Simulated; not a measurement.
# NH3, revPBE0: a self-consistent calculation at fixed positions

Program: an electronic-structure code (development build), plane waves with its own PAW datasets. The system is an isolated atom, molecule or cluster in a periodic box.

## Input

Lengths are in Å, energies in eV and positions fractional. Keys for the starting density, mixing and convergence are left out.

```yaml
crystal:
  lattice:
    - [8.710024, 0.0, 0.0]
    - [0.0, 9.691885, 0.0]
    - [0.0, 0.0, 9.785901]
  atoms:
    - { symbol: "N", position: [0.474140358, 0.500355871, 0.509514996] }
    - { symbol: H, position: [0.525859642, 0.511388641, 0.422012633] }
    - { symbol: H, position: [0.50753291, 0.573893663, 0.577987367] }
    - { symbol: H, position: [0.5134046, 0.426106337, 0.549372129] }
kpoints:
  mp_grid: { grid: [1, 1, 1], shift: [0, 0, 0] }
magnetization:
  spin_polarized: false
scf:
  occupations: { method: fixed }
hamiltonian:
  pseudopotentials: { kind: paw }
  xc: revpbe0
basis:
  ecutwfc: 420
```

## Result

- Free energy: -433.3415 eV per cell, -108.3354 eV per atom (its zero depends on the PAW datasets)
- Valence electrons: 8
- k-points at the start of the run: 1
- Spin: not polarised

Electrons near each atom are the smooth valence density's integral over a sphere (radii in Å: N 1.02, H 0.66). The spheres may overlap, only waves up to 11 Å⁻¹ are summed, and the values aren't ionic charges.

| Atom | Electrons |
|---|---|
| N 1 | 5.64 |
| H 2 | 1.05 |
| H 3 | 0.96 |
| H 4 | 1.26 |

Long-wave Fourier components of the smooth valence density, as its integral over the cell times exp(-iG·r), in electrons:

| h k l | d, Å | Re | Im |
|---|---|---|---|
| 0 0 1 | 9.786 | -7.47 | 0.55 |
| 0 1 0 | 9.692 | -7.51 | 0.07 |
| 1 0 0 | 8.710 | -7.43 | -0.69 |
| 0 1 1 | 6.886 | 6.99 | -0.52 |
| 0 1 -1 | 6.886 | 7.05 | 0.44 |
| 1 0 1 | 6.506 | 7.01 | 0.15 |
| 1 0 -1 | 6.506 | 6.89 | 1.20 |
| 1 1 0 | 6.478 | 6.99 | 0.60 |
| 1 -1 0 | 6.478 | 6.99 | 0.73 |
| 1 1 1 | 5.402 | -6.57 | -0.16 |
| 1 1 -1 | 5.402 | -6.51 | -1.07 |
| 1 -1 1 | 5.402 | -6.63 | -0.24 |
| 1 -1 -1 | 5.402 | -6.45 | -1.13 |
| 0 0 2 | 4.893 | 6.09 | -0.96 |

This state isn't known to be the ground state.
